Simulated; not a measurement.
# F6B2Tl6, r2SCAN: a self-consistent calculation at fixed positions

Program: an electronic-structure code (development build), plane waves with its own PAW datasets. The cell is a known structure type with other elements put in, then strained and with its atoms displaced. It was generated, and needn't be a real material.

## Input

Lengths are in Å, energies in eV and positions fractional. Keys for the starting density, mixing and convergence are left out.

```yaml
crystal:
  lattice:
    - [9.315106, -0.152779, 0.069505]
    - [-4.789864, 8.370782, -0.037034]
    - [0.028289, -0.001072, 3.735947]
  atoms:
    - { symbol: F, position: [0.577504, 0.163161, 0.252061] }
    - { symbol: F, position: [0.412276, 0.574188, 0.737376] }
    - { symbol: F, position: [0.841272, 0.407101, 0.244072] }
    - { symbol: F, position: [0.433148, 0.845068, 0.741329] }
    - { symbol: F, position: [0.589403, 0.431483, 0.258066] }
    - { symbol: F, position: [0.162197, 0.583376, 0.750116] }
    - { symbol: B, position: [0.672009, 0.332885, 0.253737] }
    - { symbol: B, position: [0.33217, 0.664264, 0.753345] }
    - { symbol: Tl, position: [0.293307, 0.355202, 0.262607] }
    - { symbol: Tl, position: [0.931692, 0.290463, 0.747521] }
    - { symbol: Tl, position: [0.648763, 0.934064, 0.239678] }
    - { symbol: Tl, position: [0.703208, 0.641714, 0.74393] }
    - { symbol: Tl, position: [0.062725, 0.704235, 0.228453] }
    - { symbol: Tl, position: [0.353886, 0.058957, 0.761648] }
kpoints:
  mp_grid: { grid: [3, 2, 5], shift: [0.0, 0.5, 0.0] }
magnetization:
  spin_polarized: false
scf:
  occupations: { method: fermi_dirac }
  lower_state_search: "off"
hamiltonian:
  pseudopotentials: { kind: paw }
  xc: r2scan
basis:
  ecutwfc: 500
```

## Result

- Free energy: -73918.9891 eV per cell, -5279.9278 eV per atom (its zero depends on the PAW datasets)
- Energy extrapolated to zero smearing: -73918.8859 eV per cell
- Valence electrons: 126
- k-points at the start of the run: 15
- Spin: not polarised

Electrons near each atom are the smooth valence density's integral over a sphere (radii in Å: F 0.96, B 1.15, Tl 1.40). The spheres may overlap, only waves up to 11 Å⁻¹ are summed, and the values aren't ionic charges.

| Atom | Electrons |
|---|---|
| F 1 | 6.84 |
| F 2 | 6.85 |
| F 3 | 6.88 |
| F 4 | 6.79 |
| F 5 | 6.80 |
| F 6 | 6.87 |
| B 7 | 4.75 |
| B 8 | 4.74 |
| Tl 9 | 11.23 |
| Tl 10 | 11.24 |
| Tl 11 | 11.22 |
| Tl 12 | 11.24 |
| Tl 13 | 11.23 |
| Tl 14 | 11.22 |

Long-wave Fourier components of the smooth valence density, as its integral over the cell times exp(-iG·r), in electrons:

| h k l | d, Å | Re | Im |
|---|---|---|---|
| 0 1 0 | 8.291 | -18.1 | -0.10 |
| 1 -1 0 | 8.233 | -17.9 | 0.91 |
| 1 0 0 | 8.009 | -17.9 | 0.83 |
| 1 -2 0 | 4.822 | -11.3 | -0.83 |
| 1 1 0 | 4.687 | -10.6 | -0.59 |
| 2 -1 0 | 4.655 | -12.5 | -0.39 |
| 0 2 0 | 4.146 | -0.85 | 0.25 |
| 2 -2 0 | 4.117 | -0.60 | 0.23 |
| 2 0 0 | 4.004 | -2.36 | -0.21 |
| 0 0 1 | 3.736 | 0.26 | 0.09 |
| 1 -1 1 | 3.419 | -15.7 | -1.67 |
| 0 1 -1 | 3.406 | 15.5 | 0.73 |
| 0 1 1 | 3.406 | -12.4 | 1.43 |
| 1 0 1 | 3.402 | 15.6 | -0.53 |

This state isn't known to be the ground state.
